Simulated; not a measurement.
# Rb4O4H4F4, a composed functional: a self-consistent calculation at fixed positions

Program: an electronic-structure code (development build), plane waves with its own PAW datasets. The cell is a known structure type with other elements put in, at an estimated volume, with no exact symmetry. It was generated, and needn't be a real material.

## Input

Lengths are in Å, energies in eV and positions fractional. Keys for the starting density, mixing and convergence are left out.

```yaml
crystal:
  lattice:
    - [12.06050213, -0.0716304, 0.62173262]
    - [-0.02179807, 3.88490175, 0.11886791]
    - [0.28670321, 0.18012606, 5.93248937]
  atoms:
    - { symbol: Rb, position: [0.139572, 0.742348, 0.530744] }
    - { symbol: Rb, position: [0.359023, 0.247351, 0.028284] }
    - { symbol: Rb, position: [0.63697, 0.742344, 0.977729] }
    - { symbol: Rb, position: [0.859558, 0.249647, 0.469877] }
    - { symbol: O, position: [0.446616, 0.756513, 0.782492] }
    - { symbol: O, position: [0.050886, 0.252674, 0.290434] }
    - { symbol: O, position: [0.951061, 0.745857, 0.711462] }
    - { symbol: O, position: [0.552403, 0.250738, 0.20479] }
    - { symbol: H, position: [0.940821, 0.749959, 0.895914] }
    - { symbol: H, position: [0.562815, 0.249358, 0.409239] }
    - { symbol: H, position: [0.442088, 0.740949, 0.592705] }
    - { symbol: H, position: [0.061745, 0.25034, 0.100503] }
    - { symbol: F, position: [0.204298, 0.25286, 0.774341] }
    - { symbol: F, position: [0.295381, 0.751302, 0.283144] }
    - { symbol: F, position: [0.701978, 0.242941, 0.733643] }
    - { symbol: F, position: [0.797851, 0.744431, 0.221134] }
kpoints:
  mp_grid: { grid: [2, 5, 3], shift: [0.0, 0.5, 0.0] }
magnetization:
  spin_polarized: false
scf:
  occupations: { method: fermi_dirac }
  lower_state_search: "off"
hamiltonian:
  pseudopotentials: { kind: paw }
  xc:
    exchange: { pbe: { weight: 1.0, kappa: 0.755, mu: 0.1996 } }
    correlation: { pbe: { weight: 1.0, beta: 0.0639 } }
basis:
  ecutwfc: 420
```

## Result

- Free energy: -18570.0242 eV per cell, -1160.6265 eV per atom (its zero depends on the PAW datasets)
- Energy extrapolated to zero smearing: -18569.6441 eV per cell
- Valence electrons: 92
- k-points at the start of the run: 16
- Spin: not polarised

Electrons near each atom are the smooth valence density's integral over a sphere (radii in Å: Rb 1.40, O 0.95, H 0.66, F 0.96). The spheres may overlap, only waves up to 11 Å⁻¹ are summed, and the values aren't ionic charges.

| Atom | Electrons |
|---|---|
| Rb 1 | 7.58 |
| Rb 2 | 7.55 |
| Rb 3 | 7.56 |
| Rb 4 | 7.56 |
| O 5 | 5.50 |
| O 6 | 5.51 |
| O 7 | 5.53 |
| O 8 | 5.45 |
| H 9 | 0.78 |
| H 10 | 0.59 |
| H 11 | 0.70 |
| H 12 | 0.73 |
| F 13 | 6.59 |
| F 14 | 6.61 |
| F 15 | 6.61 |
| F 16 | 6.59 |

Long-wave Fourier components of the smooth valence density, as its integral over the cell times exp(-iG·r), in electrons:

| h k l | d, Å | Re | Im |
|---|---|---|---|
| 1 0 0 | 12.015 | 0.00 | -0.26 |
| 2 0 0 | 6.008 | -7.34 | -0.20 |
| 0 0 1 | 5.901 | 0.14 | 0.07 |
| 1 0 1 | 5.520 | -18.5 | 0.77 |
| 1 0 -1 | 5.099 | -19.0 | 0.99 |
| 2 0 1 | 4.438 | 4.55 | -0.29 |
| 2 0 -1 | 4.014 | -4.63 | -0.64 |
| 3 0 0 | 4.005 | 0.37 | 0.56 |
| 0 1 0 | 3.879 | -0.49 | -0.03 |
| 1 -1 0 | 3.709 | -0.75 | -0.13 |
| 1 1 0 | 3.674 | -0.38 | 0.10 |
| 3 0 1 | 3.480 | 12.5 | 0.59 |
| 0 1 1 | 3.338 | 0.10 | -0.35 |
| 2 -1 0 | 3.283 | 7.02 | 0.09 |

This state isn't known to be the ground state.
